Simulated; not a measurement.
# Bi2O9SrTa2, r2SCAN: a self-consistent calculation at fixed positions

Program: an electronic-structure code (development build), plane waves with its own PAW datasets. The cell is strained, with displaced atoms. It was generated, and needn't be a real material.

## Input

Lengths are in Å, energies in eV and positions fractional. Keys for the starting density, mixing and convergence are left out.

```yaml
crystal:
  lattice:
    - [-2.04555288, 2.05585315, 12.68280754]
    - [1.96421675, -2.07625064, 12.67328937]
    - [2.06062503, 2.09132279, -12.68599348]
  atoms:
    - { symbol: Bi, position: [0.19737616, 0.19415814, 0.99451845] }
    - { symbol: Bi, position: [0.79530085, 0.7914355, 0.988057] }
    - { symbol: O, position: [0.4933248, 0.48406158, 0.97639699] }
    - { symbol: O, position: [0.34641786, 0.35220064, 0.00253065] }
    - { symbol: O, position: [0.66845176, 0.66147607, 0.02618761] }
    - { symbol: Sr, position: [0.99975122, 0.00851387, 0.00556217] }
    - { symbol: O, position: [0.75651993, 0.24811356, 0.50268117] }
    - { symbol: O, position: [0.24069516, 0.75270167, 0.49509555] }
    - { symbol: O, position: [0.56903019, 0.0825322, 0.5017148] }
    - { symbol: O, position: [0.07286063, 0.58243762, 0.50242159] }
    - { symbol: O, position: [0.42251819, 0.9250007, 0.50135412] }
    - { symbol: O, position: [0.9325736, 0.41200738, 0.49573573] }
    - { symbol: Ta, position: [0.40283906, 0.41903256, 0.99399175] }
    - { symbol: Ta, position: [0.58428735, 0.59366974, 0.00597859] }
kpoints:
  mp_grid: { grid: [5, 5, 6], shift: [0.0, 0.5, 0.5] }
magnetization:
  spin_polarized: false
scf:
  occupations: { method: fermi_dirac }
  lower_state_search: "off"
hamiltonian:
  pseudopotentials: { kind: paw }
  xc: r2scan
basis:
  ecutwfc: 500
```

## Result

- Free energy: -53392.5488 eV per cell, -3813.7535 eV per atom (its zero depends on the PAW datasets)
- Energy extrapolated to zero smearing: -53392.5363 eV per cell
- Valence electrons: 120
- k-points at the start of the run: 75
- Spin: not polarised

Electrons near each atom are the smooth valence density's integral over a sphere (radii in Å: Bi 1.40, O 0.95, Sr 1.40, Ta 1.40). The spheres may overlap, only waves up to 11 Å⁻¹ are summed, and the values aren't ionic charges.

| Atom | Electrons |
|---|---|
| Bi 1 | 12.38 |
| Bi 2 | 12.40 |
| O 3 | 5.71 |
| O 4 | 5.91 |
| O 5 | 5.91 |
| Sr 6 | 7.98 |
| O 7 | 5.61 |
| O 8 | 5.60 |
| O 9 | 5.78 |
| O 10 | 5.74 |
| O 11 | 5.78 |
| O 12 | 5.73 |
| Ta 13 | 12.20 |
| Ta 14 | 12.18 |

Long-wave Fourier components of the smooth valence density, as the integral over the cell of the density times exp(-iG·r), in electrons:

| h k l | d, Å | Re | Im |
|---|---|---|---|
| 1 1 -1 | 12.678 | 2.09 | -0.43 |
| 2 2 -2 | 6.339 | 4.14 | -0.23 |
| 3 3 -3 | 4.226 | -20.8 | -0.36 |
| 0 1 -1 | 4.094 | -14.4 | 0.60 |
| 1 0 0 | 4.092 | -12.2 | -0.81 |
| 1 0 -1 | 3.979 | -13.7 | 0.30 |
| 0 1 0 | 3.971 | -12.8 | -0.15 |
| 1 2 -2 | 3.725 | -4.74 | 0.47 |
| 2 1 -1 | 3.721 | -3.74 | -1.35 |
| 2 1 -2 | 3.643 | -4.22 | 1.55 |
| 1 2 -1 | 3.625 | -3.22 | -2.21 |
| 2 3 -3 | 3.213 | 28.7 | -0.09 |
| 3 2 -2 | 3.208 | 29.0 | 1.65 |
| 4 4 -4 | 3.170 | -12.1 | -1.44 |

This state isn't known to be the ground state.
